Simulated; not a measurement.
# Si2Mo2PrC, r2SCAN: a self-consistent calculation at fixed positions

Program: an electronic-structure code (development build), plane waves with its own PAW datasets. The cell matches entry 8102954 of the Crystallography Open Database, at 1.040 times its volume per atom.

## Input

Lengths are in Å, energies in eV and positions fractional. Keys for the starting density, mixing and convergence are left out.

```yaml
crystal:
  lattice:
    - [4.26902616, 0.0, 0.0]
    - [0.0, 4.26902616, 0.0]
    - [0.0, 0.0, 5.48006436]
  atoms:
    - { symbol: Si, position: [0.5, 0.5, 0.2788] }
    - { symbol: Si, position: [0.5, 0.5, 0.7212] }
    - { symbol: Mo, position: [0.0, 0.5, 0.0], spin: 2.0 }
    - { symbol: Mo, position: [0.5, 0.0, 0.0], spin: 2.0 }
    - { symbol: Pr, position: [0.0, 0.0, 0.5], spin: 2.0 }
    - { symbol: C, position: [0.0, 0.0, 0.0] }
kpoints:
  mp_grid: { grid: [4, 4, 4], shift: [0.0, 0.0, 0.0] }
magnetization:
  spin_polarized: true
scf:
  occupations: { method: fermi_dirac }
hamiltonian:
  pseudopotentials: { kind: paw }
  xc: r2scan
basis:
  ecutwfc: 500
```

## Result

- Free energy: -18416.8156 eV per cell, -3069.4693 eV per atom (its zero depends on the PAW datasets)
- Energy extrapolated to zero smearing: -18416.7563 eV per cell
- Valence electrons: 53
- k-points at the start of the run: 36 (the crystal's symmetry wasn't imposed)
- Spin: collinear
- Total spin moment of the cell: about 2.0 μB

Electrons near each atom are the smooth valence density's integral over a sphere (radii in Å: Si 1.40, Mo 1.40, Pr 1.40, C 1.06). The spheres may overlap, only waves up to 11 Å⁻¹ are summed, and the values aren't ionic charges. The spin moments are the program's own, from other spheres that don't overlap.

| Atom | Electrons | Spin moment, μB |
|---|---|---|
| Si 1 | 3.58 | -0.01 |
| Si 2 | 3.58 | -0.01 |
| Mo 3 | 12.87 | -0.06 |
| Mo 4 | 12.87 | -0.03 |
| Pr 5 | 10.42 | 2.06 |
| C 6 | 3.92 | -0.02 |

Long-wave Fourier components of the smooth valence density, as its integral over the cell times exp(-iG·r), in electrons:

| h k l | d, Å | Re | Im |
|---|---|---|---|
| 0 0 1 | 5.480 | 15.7 | 0.00 |
| 0 1 0 | 4.269 | 6.99 | 0.00 |
| 1 0 0 | 4.269 | 6.99 | 0.00 |
| 0 1 1 | 3.368 | -3.41 | 0.00 |
| 0 1 -1 | 3.368 | -3.41 | 0.00 |
| 1 0 1 | 3.368 | -3.40 | 0.00 |
| 1 0 -1 | 3.368 | -3.40 | 0.00 |
| 1 1 0 | 3.019 | -5.31 | 0.00 |
| 1 -1 0 | 3.019 | -5.31 | 0.00 |
| 0 0 2 | 2.740 | 19.3 | 0.00 |
| 1 1 1 | 2.644 | -16.1 | 0.00 |
| 1 1 -1 | 2.644 | -16.1 | 0.00 |
| 1 -1 1 | 2.644 | -16.1 | 0.00 |
| 1 -1 -1 | 2.644 | -16.1 | 0.00 |

This state isn't known to be the ground state. An open f shell has many self-consistent states, and a run often ends in a higher one.
